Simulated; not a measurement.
# Co8Ge, r2SCAN: a self-consistent calculation at fixed positions

Program: an electronic-structure code (development build), plane waves with its own PAW datasets. The system is an isolated atom, molecule or cluster in a periodic box.

## Input

Lengths are in Å, energies in eV and positions fractional. Keys for the starting density, mixing and convergence are left out.

```yaml
crystal:
  lattice:
    - [12.583976, 0.0, 0.0]
    - [0.0, 11.951051, 0.0]
    - [0.0, 0.0, 12.520797]
  atoms:
    - { symbol: Co, position: [0.566833318, 0.634817577, 0.640276086] }
    - { symbol: Co, position: [0.421776002, 0.606748431, 0.348565162] }
    - { symbol: Co, position: [0.357064389, 0.374049371, 0.584999691] }
    - { symbol: Co, position: [0.346815169, 0.616548724, 0.569859816] }
    - { symbol: Co, position: [0.653184831, 0.38249687, 0.434820315] }
    - { symbol: Co, position: [0.638321377, 0.625165657, 0.423430845] }
    - { symbol: Co, position: [0.580216677, 0.391282441, 0.651434838] }
    - { symbol: Co, position: [0.435612253, 0.365182423, 0.363687404] }
    - { symbol: Ge, position: [0.497636546, 0.499745451, 0.501756712] }
kpoints:
  mp_grid: { grid: [1, 1, 1], shift: [0.0, 0.0, 0.0] }
magnetization:
  spin_polarized: false
scf:
  occupations: { method: gaussian, width: 0.1919 }
  lower_state_search: "off"
hamiltonian:
  pseudopotentials: { kind: paw }
  xc: r2scan
basis:
  ecutwfc: 500
```

## Result

- Free energy: -45319.8562 eV per cell, -5035.5396 eV per atom (its zero depends on the PAW datasets)
- Energy extrapolated to zero smearing: -45319.5394 eV per cell
- Valence electrons: 150
- k-points at the start of the run: 1
- Spin: not polarised

Electrons near each atom are the smooth valence density's integral over a sphere (radii in Å: Co 1.39, Ge 1.40). The spheres may overlap, only waves up to 11 Å⁻¹ are summed, and the values aren't ionic charges.

| Atom | Electrons |
|---|---|
| Co 1 | 15.98 |
| Co 2 | 15.99 |
| Co 3 | 15.96 |
| Co 4 | 15.98 |
| Co 5 | 15.97 |
| Co 6 | 15.98 |
| Co 7 | 15.98 |
| Co 8 | 15.99 |
| Ge 9 | 13.11 |

Long-wave Fourier components of the smooth valence density, as its integral over the cell times exp(-iG·r), in electrons:

| h k l | d, Å | Re | Im |
|---|---|---|---|
| 1 0 0 | 12.584 | -114 | -0.09 |
| 0 0 1 | 12.521 | -114 | 1.64 |
| 0 1 0 | 11.951 | -110 | -0.32 |
| 1 0 1 | 8.876 | 85.2 | -0.94 |
| 1 0 -1 | 8.876 | 83.9 | 0.63 |
| 1 1 0 | 8.666 | 83.9 | 0.18 |
| 1 -1 0 | 8.666 | 83.9 | 0.20 |
| 0 1 1 | 8.645 | 84.4 | -0.78 |
| 0 1 -1 | 8.645 | 83.9 | 1.37 |
| 1 1 1 | 7.126 | -63.0 | 0.08 |
| 1 1 -1 | 7.126 | -63.4 | -0.15 |
| 1 -1 1 | 7.126 | -63.8 | 0.93 |
| 1 -1 -1 | 7.126 | -62.3 | -0.79 |
| 2 0 0 | 6.292 | 34.5 | -0.34 |

This state isn't known to be the ground state.
